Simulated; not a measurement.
# Cl2Ag5S4PSe, r2SCAN: a self-consistent calculation at fixed positions

Program: an electronic-structure code (development build), plane waves with its own PAW datasets. The cell is a crystal's, with a point defect. It was generated, and needn't be a real material.

## Input

Lengths are in Å, energies in eV and positions fractional. Keys for the starting density, mixing and convergence are left out.

```yaml
crystal:
  lattice:
    - [-7.660941, -0.194433, 0.138882]
    - [-0.117307, -0.102303, 6.227874]
    - [0.087558, 5.541468, 3.022857]
  atoms:
    - { symbol: Cl, position: [0.501257, 0.291222, 0.65191] }
    - { symbol: Cl, position: [0.499571, 0.93199, 0.361525] }
    - { symbol: Ag, position: [0.768345, 0.689598, 0.379024] }
    - { symbol: Ag, position: [0.226133, 0.064672, 0.634457] }
    - { symbol: Ag, position: [0.227486, 0.662134, 0.390431] }
    - { symbol: Ag, position: [0.775661, 0.054804, 0.631967] }
    - { symbol: S, position: [0.994881, 0.094484, 0.305614] }
    - { symbol: S, position: [0.004989, 0.420201, 0.699272] }
    - { symbol: Ag, position: [0.493114, 0.408582, 0.991485] }
    - { symbol: S, position: [0.768748, 0.667605, 0.988703] }
    - { symbol: S, position: [0.23441, 0.64899, 0.988867] }
    - { symbol: P, position: [0.999393, 0.471933, 0.993883] }
    - { symbol: Se, position: [0.037421, 0.987846, 0.004287] }
kpoints:
  mp_grid: { grid: [3, 3, 3], shift: [0.0, 0.0, 0.5] }
magnetization:
  spin_polarized: false
scf:
  occupations: { method: gaussian, width: 0.1049 }
  lower_state_search: "off"
hamiltonian:
  pseudopotentials: { kind: paw }
  xc: r2scan
total_charge: 2
basis:
  ecutwfc: 500
```

## Result

- Free energy: -50066.0767 eV per cell, -3851.2367 eV per atom (its zero depends on the PAW datasets)
- Energy extrapolated to zero smearing: -50066.0633 eV per cell
- Valence electrons: 152
- k-points at the start of the run: 14
- Spin: not polarised

Electrons near each atom are the smooth valence density's integral over a sphere (radii in Å: Cl 1.28, Ag 1.40, S 1.32, P 1.39, Se 1.40). The spheres may overlap, only waves up to 11 Å⁻¹ are summed, and the values aren't ionic charges.

| Atom | Electrons |
|---|---|
| Cl 1 | 6.18 |
| Cl 2 | 6.17 |
| Ag 3 | 17.92 |
| Ag 4 | 17.92 |
| Ag 5 | 17.89 |
| Ag 6 | 17.92 |
| S 7 | 5.29 |
| S 8 | 5.48 |
| Ag 9 | 17.86 |
| S 10 | 5.39 |
| S 11 | 5.40 |
| P 12 | 5.11 |
| Se 13 | 14.99 |

Long-wave Fourier components of the smooth valence density, as its integral over the cell times exp(-iG·r), in electrons:

| h k l | d, Å | Re | Im |
|---|---|---|---|
| 1 0 0 | 7.649 | 9.72 | -4.09 |
| 0 0 1 | 5.585 | -13.8 | 4.31 |
| 0 1 0 | 5.510 | 11.0 | 8.60 |
| 0 1 1 | 5.365 | 14.1 | 6.79 |
| 1 0 -1 | 4.623 | -2.63 | -3.02 |
| 1 1 0 | 4.596 | 19.0 | 10.9 |
| 1 1 1 | 4.406 | 21.4 | 6.96 |
| 1 0 1 | 4.406 | -0.36 | -3.43 |
| 1 -1 -1 | 4.379 | 18.8 | -14.8 |
| 1 -1 0 | 4.355 | 23.8 | -9.31 |
| 2 0 0 | 3.825 | -18.7 | -4.57 |
| 0 1 -1 | 3.240 | -41.2 | -27.8 |
| 2 0 -1 | 3.233 | 49.2 | -1.96 |
| 2 1 0 | 3.229 | -8.53 | -34.6 |

This state isn't known to be the ground state.
